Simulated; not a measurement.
# Cu2P2, r2SCAN: a self-consistent calculation at fixed positions

Program: an electronic-structure code (development build), plane waves with its own PAW datasets. The cell is a known structure type with other elements put in, at an estimated volume. It was generated, and needn't be a real material.

## Input

Lengths are in Å, energies in eV and positions fractional. Keys for the starting density, mixing and convergence are left out.

```yaml
crystal:
  lattice:
    - [4.81114408, 2.40557204, 2.40557204]
    - [2.40557204, 4.81114408, 2.40557204]
    - [2.40557204, 2.40557204, 4.81114408]
  atoms:
    - { symbol: Cu, position: [0.0, 0.0, 0.0], spin: 2.0 }
    - { symbol: Cu, position: [0.5, 0.5, 0.5], spin: 2.0 }
    - { symbol: P, position: [0.25, 0.25, 0.25] }
    - { symbol: P, position: [0.75, 0.75, 0.75] }
kpoints:
  mp_grid: { grid: [6, 6, 6], shift: [0.0, 0.0, 0.0] }
magnetization:
  spin_polarized: true
scf:
  occupations: { method: gaussian, width: 0.0245 }
hamiltonian:
  pseudopotentials: { kind: paw }
  xc: r2scan
basis:
  ecutwfc: 500
```

## Result

- Free energy: -14779.9817 eV per cell, -3694.9954 eV per atom (its zero depends on the PAW datasets)
- Energy extrapolated to zero smearing: -14779.9813 eV per cell
- Valence electrons: 48
- k-points at the start of the run: 32
- Spin: collinear, with every site's spin moment under 0.01 μB

Electrons near each atom are the smooth valence density's integral over a sphere (radii in Å: Cu 1.40, P 1.39). The spheres may overlap, only waves up to 11 Å⁻¹ are summed, and the values aren't ionic charges.

| Atom | Electrons |
|---|---|
| Cu 1 | 18.82 |
| Cu 2 | 18.82 |
| P 3 | 4.59 |
| P 4 | 4.59 |

Long-wave Fourier components of the smooth valence density, as its integral over the cell times exp(-iG·r), in electrons:

| h k l | d, Å | Re | Im |
|---|---|---|---|
| 0 1 1 | 2.778 | 25.1 | 0.00 |
| 1 0 1 | 2.778 | 25.1 | 0.00 |
| 1 1 0 | 2.778 | 25.1 | 0.00 |
| 2 2 2 | 2.778 | 25.2 | 0.00 |
| 1 1 2 | 2.406 | 27.6 | 0.00 |
| 1 2 1 | 2.406 | 27.6 | 0.00 |
| 2 1 1 | 2.406 | 27.6 | 0.00 |
| 0 1 -1 | 1.701 | 19.6 | 0.00 |
| 1 0 -1 | 1.701 | 19.6 | 0.00 |
| 1 -1 0 | 1.701 | 19.6 | 0.00 |
| 2 3 3 | 1.701 | 19.6 | 0.00 |
| 3 2 3 | 1.701 | 19.6 | 0.00 |
| 3 3 2 | 1.701 | 19.6 | 0.00 |
| 0 0 2 | 1.451 | 16.9 | 0.00 |

This state isn't known to be the ground state.
